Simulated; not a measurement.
# Os4YbAs2, RPBE: a self-consistent calculation at fixed positions

Program: an electronic-structure code (development build), plane waves with its own PAW datasets. The cell is a known structure type with other elements put in, then strained and with its atoms displaced. It was generated, and needn't be a real material.

## Input

Lengths are in Å, energies in eV and positions fractional. Keys for the starting density, mixing and convergence are left out.

```yaml
crystal:
  lattice:
    - [4.231893, 0.116242, 0.014437]
    - [-2.015278, 3.449694, -0.003203]
    - [-2.055752, 1.119707, 7.629708]
  atoms:
    - { symbol: Os, position: [0.400187, 0.485988, 0.324664] }
    - { symbol: Os, position: [0.63259, 0.452842, 0.713755] }
    - { symbol: Os, position: [0.039761, 0.841294, 0.422992] }
    - { symbol: Os, position: [0.91027, 0.132633, 0.582572] }
    - { symbol: Yb, position: [0.054829, 0.022774, 0.007983] }
    - { symbol: As, position: [0.293349, 0.800393, 0.7466] }
    - { symbol: As, position: [0.74319, 0.266656, 0.231021] }
kpoints:
  mp_grid: { grid: [5, 5, 3], shift: [0.0, 0.0, 0.0] }
magnetization:
  spin_polarized: false
scf:
  occupations: { method: fermi_dirac }
  lower_state_search: "off"
hamiltonian:
  pseudopotentials: { kind: paw }
  xc: rpbe
basis:
  ecutwfc: 420
```

## Result

- Free energy: -69116.9764 eV per cell, -9873.8538 eV per atom (its zero depends on the PAW datasets)
- Energy extrapolated to zero smearing: -69116.8548 eV per cell
- Valence electrons: 118
- k-points at the start of the run: 38
- Spin: not polarised

Electrons near each atom are the smooth valence density's integral over a sphere (radii in Å: Os 1.40, Yb 1.40, As 1.40). The spheres may overlap, only waves up to 11 Å⁻¹ are summed, and the values aren't ionic charges.

| Atom | Electrons |
|---|---|
| Os 1 | 15.44 |
| Os 2 | 15.39 |
| Os 3 | 15.78 |
| Os 4 | 15.54 |
| Yb 5 | 22.08 |
| As 6 | 14.91 |
| As 7 | 14.68 |

Long-wave Fourier components of the smooth valence density, as its integral over the cell times exp(-iG·r), in electrons:

| h k l | d, Å | Re | Im |
|---|---|---|---|
| 0 0 1 | 7.635 | -11.7 | 0.64 |
| 0 0 2 | 3.818 | -8.83 | -1.39 |
| 1 0 0 | 3.669 | 17.2 | -0.98 |
| 1 0 -1 | 3.524 | 1.47 | -3.07 |
| 1 -1 -1 | 3.489 | 3.71 | 1.14 |
| 0 1 0 | 3.462 | 12.1 | -6.02 |
| 1 -1 0 | 3.380 | 13.9 | -9.26 |
| 0 1 1 | 3.352 | 1.84 | -0.02 |
| 1 0 1 | 3.125 | 9.98 | -8.40 |
| 1 -1 -2 | 3.000 | 23.2 | -3.87 |
| 0 1 -1 | 2.986 | 23.1 | -7.37 |
| 1 0 -2 | 2.874 | 22.0 | -3.26 |
| 1 -1 1 | 2.804 | 8.94 | -8.16 |
| 0 1 2 | 2.786 | 17.3 | -4.30 |

This state isn't known to be the ground state.
